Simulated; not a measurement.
# H6Na10, r2SCAN: a self-consistent calculation at fixed positions

Program: an electronic-structure code (development build), plane waves with its own PAW datasets. The cell is a known structure type with other elements put in, at an estimated volume. It was generated, and needn't be a real material.

## Input

Lengths are in Å, energies in eV and positions fractional. Keys for the starting density, mixing and convergence are left out.

```yaml
crystal:
  lattice:
    - [4.424388, 3.616369, 0.0]
    - [4.424388, -3.616369, 0.0]
    - [0.0, 0.0, -8.994445]
  atoms:
    - { symbol: H, position: [0.70519, 0.70519, 0.0] }
    - { symbol: H, position: [0.29481, 0.29481, 0.5] }
    - { symbol: H, position: [0.29481, 0.29481, 0.0] }
    - { symbol: H, position: [0.70519, 0.70519, 0.5] }
    - { symbol: Na, position: [0.19139, 0.80861, 0.43972] }
    - { symbol: Na, position: [0.80861, 0.19139, 0.93972] }
    - { symbol: Na, position: [0.80861, 0.19139, 0.56028] }
    - { symbol: Na, position: [0.19139, 0.80861, 0.06028] }
    - { symbol: Na, position: [0.59666, 0.02082, 0.75] }
    - { symbol: Na, position: [0.40334, 0.97918, 0.25] }
    - { symbol: Na, position: [0.02082, 0.59666, 0.25] }
    - { symbol: Na, position: [0.97918, 0.40334, 0.75] }
    - { symbol: H, position: [0.15004, 0.84996, 0.75] }
    - { symbol: H, position: [0.84996, 0.15004, 0.25] }
    - { symbol: Na, position: [0.54986, 0.45014, 0.75] }
    - { symbol: Na, position: [0.45014, 0.54986, 0.25] }
kpoints:
  mp_grid: { grid: [3, 3, 2], shift: [0.5, 0.5, 0.5] }
magnetization:
  spin_polarized: false
scf:
  occupations: { method: gaussian, width: 0.2812 }
  lower_state_search: "off"
hamiltonian:
  pseudopotentials: { kind: paw }
  xc: r2scan
basis:
  ecutwfc: 500
```

## Result

- Free energy: -14972.0882 eV per cell, -935.7555 eV per atom (its zero depends on the PAW datasets)
- Energy extrapolated to zero smearing: -14972.0621 eV per cell
- Valence electrons: 96
- k-points at the start of the run: 4
- Spin: not polarised

Electrons near each atom are the smooth valence density's integral over a sphere (radii in Å: H 0.66, Na 1.40). The spheres may overlap, only waves up to 11 Å⁻¹ are summed, and the values aren't ionic charges.

| Atom | Electrons |
|---|---|
| H 1 | 0.56 |
| H 2 | 0.56 |
| H 3 | 0.56 |
| H 4 | 0.56 |
| Na 5 | 8.35 |
| Na 6 | 8.35 |
| Na 7 | 8.35 |
| Na 8 | 8.35 |
| Na 9 | 8.37 |
| Na 10 | 8.37 |
| Na 11 | 8.37 |
| Na 12 | 8.37 |
| H 13 | 0.56 |
| H 14 | 0.56 |
| Na 15 | 8.45 |
| Na 16 | 8.45 |

Long-wave Fourier components of the smooth valence density, as its integral over the cell times exp(-iG·r), in electrons:

| h k l | d, Å | Re | Im |
|---|---|---|---|
| 0 1 0 | 5.600 | -0.91 | 0.00 |
| 1 0 0 | 5.600 | -0.91 | 0.00 |
| 0 1 1 | 4.754 | 24.8 | 0.00 |
| 0 1 -1 | 4.754 | -24.8 | 0.00 |
| 1 0 1 | 4.754 | -24.8 | 0.00 |
| 1 0 -1 | 4.754 | 24.8 | 0.00 |
| 0 0 2 | 4.497 | -21.9 | 0.00 |
| 1 1 0 | 4.424 | 21.9 | 0.00 |
| 1 -1 0 | 3.616 | -32.1 | 0.00 |
| 0 1 2 | 3.506 | 16.1 | 0.00 |
| 0 1 -2 | 3.506 | 16.1 | 0.00 |
| 1 0 2 | 3.506 | 16.1 | 0.00 |
| 1 0 -2 | 3.506 | 16.1 | 0.00 |
| 1 -1 1 | 3.355 | -9.75 | 0.00 |

This state isn't known to be the ground state.
